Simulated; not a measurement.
# As2BRu2, PBE: a self-consistent calculation at fixed positions

Program: an electronic-structure code (development build), plane waves with its own PAW datasets. The cell is a slab in vacuum. It was generated, and needn't be a real material.

## Input

Lengths are in Å, energies in eV and positions fractional. Keys for the starting density, mixing and convergence are left out.

```yaml
crystal:
  lattice:
    - [5.046691, 0.0, 0.0]
    - [0.011536, 5.967666, 0.0]
    - [0.0, 0.0, 15.52569025]
  atoms:
    - { symbol: As, position: [0.245285, 0.293021, 0.45739756] }
    - { symbol: As, position: [0.275926, 0.915865, 0.54260244] }
    - { symbol: B, position: [0.771135, 0.127075, 0.49566383] }
    - { symbol: Ru, position: [0.011573, 0.574946, 0.49697613] }
    - { symbol: Ru, position: [0.508198, 0.618602, 0.50585948] }
kpoints:
  mp_grid: { grid: [4, 3, 1], shift: [0.0, 0.5, 0.0] }
magnetization:
  spin_polarized: false
scf:
  occupations: { method: fermi_dirac }
hamiltonian:
  pseudopotentials: { kind: paw }
  xc: pbe
basis:
  ecutwfc: 420
```

## Result

- Free energy: -21616.4743 eV per cell, -4323.2949 eV per atom (its zero depends on the PAW datasets)
- Energy extrapolated to zero smearing: -21616.3893 eV per cell
- Valence electrons: 65
- k-points at the start of the run: 7
- Spin: not polarised

Electrons near each atom are the smooth valence density's integral over a sphere (radii in Å: As 1.40, B 1.15, Ru 1.40). The spheres may overlap, only waves up to 11 Å⁻¹ are summed, and the values aren't ionic charges.

| Atom | Electrons |
|---|---|
| As 1 | 14.35 |
| As 2 | 14.20 |
| B 3 | 1.95 |
| Ru 4 | 15.27 |
| Ru 5 | 15.22 |

Long-wave Fourier components of the smooth valence density, as its integral over the cell times exp(-iG·r), in electrons:

| h k l | d, Å | Re | Im |
|---|---|---|---|
| 0 0 1 | 15.526 | -62.6 | 0.20 |
| 0 0 2 | 7.763 | 55.9 | -0.38 |
| 0 1 0 | 5.968 | -13.1 | 8.00 |
| 0 1 1 | 5.570 | 7.79 | -4.34 |
| 0 1 -1 | 5.570 | 18.4 | -11.7 |
| 0 0 3 | 5.175 | -46.4 | 0.53 |
| 1 0 0 | 5.047 | -1.42 | -23.5 |
| 1 0 1 | 4.800 | 1.32 | 20.9 |
| 1 0 -1 | 4.800 | 1.37 | 23.6 |
| 0 1 2 | 4.731 | -3.28 | 1.32 |
| 0 1 -2 | 4.731 | -22.8 | 14.9 |
| 1 0 2 | 4.231 | -1.07 | -16.4 |
| 1 0 -2 | 4.231 | -1.17 | -21.5 |
| 0 1 3 | 3.910 | 0.09 | 0.70 |

This state isn't known to be the ground state.
